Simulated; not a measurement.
# Tm3Ni3SiGa2, a composed functional: a self-consistent calculation at fixed positions

Program: an electronic-structure code (development build), plane waves with its own PAW datasets. The cell is a known structure type with other elements put in, then strained and with its atoms displaced. It was generated, and needn't be a real material.

## Input

Lengths are in Å, energies in eV and positions fractional. Keys for the starting density, mixing and convergence are left out.

```yaml
crystal:
  lattice:
    - [6.882895, -0.000358, -0.047072]
    - [-3.441757, 5.670092, 0.027373]
    - [-0.028782, 0.002709, 4.12415]
  atoms:
    - { symbol: Tm, position: [0.579588, 0.999944, 0.529327] }
    - { symbol: Tm, position: [0.448008, 0.447005, 0.495911] }
    - { symbol: Tm, position: [0.982174, 0.545052, 0.504298] }
    - { symbol: Ni, position: [0.230714, 0.96241, 0.938701] }
    - { symbol: Ni, position: [0.743896, 0.743314, 0.039941] }
    - { symbol: Ni, position: [0.996953, 0.236947, 0.998871] }
    - { symbol: Si, position: [0.991453, 0.980282, 0.485753] }
    - { symbol: Ga, position: [0.329828, 0.683769, 0.953266] }
    - { symbol: Ga, position: [0.673248, 0.317605, 0.95384] }
kpoints:
  mp_grid: { grid: [3, 3, 5], shift: [0.0, 0.0, 0.5] }
magnetization:
  spin_polarized: false
scf:
  occupations: { method: fermi_dirac }
  lower_state_search: "off"
hamiltonian:
  pseudopotentials: { kind: paw }
  xc: { exchange: { pbe: 0.34, rpw86: 0.66 }, correlation: lyp }
basis:
  ecutwfc: 420
```

## Result

- Free energy: -64666.3957 eV per cell, -7185.1551 eV per atom (its zero depends on the PAW datasets)
- Energy extrapolated to zero smearing: -64665.8460 eV per cell
- Valence electrons: 153
- k-points at the start of the run: 23
- Spin: not polarised

Electrons near each atom are the smooth valence density's integral over a sphere (radii in Å: Tm 1.40, Ni 1.38, Si 1.40, Ga 1.40). The spheres may overlap, only waves up to 11 Å⁻¹ are summed, and the values aren't ionic charges.

| Atom | Electrons |
|---|---|
| Tm 1 | 21.15 |
| Tm 2 | 20.96 |
| Tm 3 | 21.05 |
| Ni 4 | 17.58 |
| Ni 5 | 17.59 |
| Ni 6 | 17.52 |
| Si 7 | 3.30 |
| Ga 8 | 12.45 |
| Ga 9 | 12.42 |

Long-wave Fourier components of the smooth valence density, as its integral over the cell times exp(-iG·r), in electrons:

| h k l | d, Å | Re | Im |
|---|---|---|---|
| 1 -1 0 | 5.884 | -12.0 | 1.69 |
| 1 0 0 | 5.883 | -7.05 | 6.24 |
| 0 1 0 | 5.670 | -8.19 | 3.37 |
| 0 0 1 | 4.124 | 8.03 | 11.4 |
| 2 -1 0 | 3.441 | -15.3 | 0.76 |
| 1 -1 -1 | 3.397 | 9.72 | 11.3 |
| 1 0 -1 | 3.395 | 11.6 | 0.34 |
| 1 0 1 | 3.359 | 26.2 | -7.19 |
| 1 -1 1 | 3.357 | 17.5 | -11.5 |
| 0 1 1 | 3.337 | 22.0 | 9.37 |
| 0 1 -1 | 3.333 | 17.7 | -2.71 |
| 1 -2 0 | 3.313 | -17.0 | -2.00 |
| 1 1 0 | 3.313 | -5.02 | -7.83 |
| 2 -2 0 | 2.942 | 18.4 | 2.37 |

This state isn't known to be the ground state.
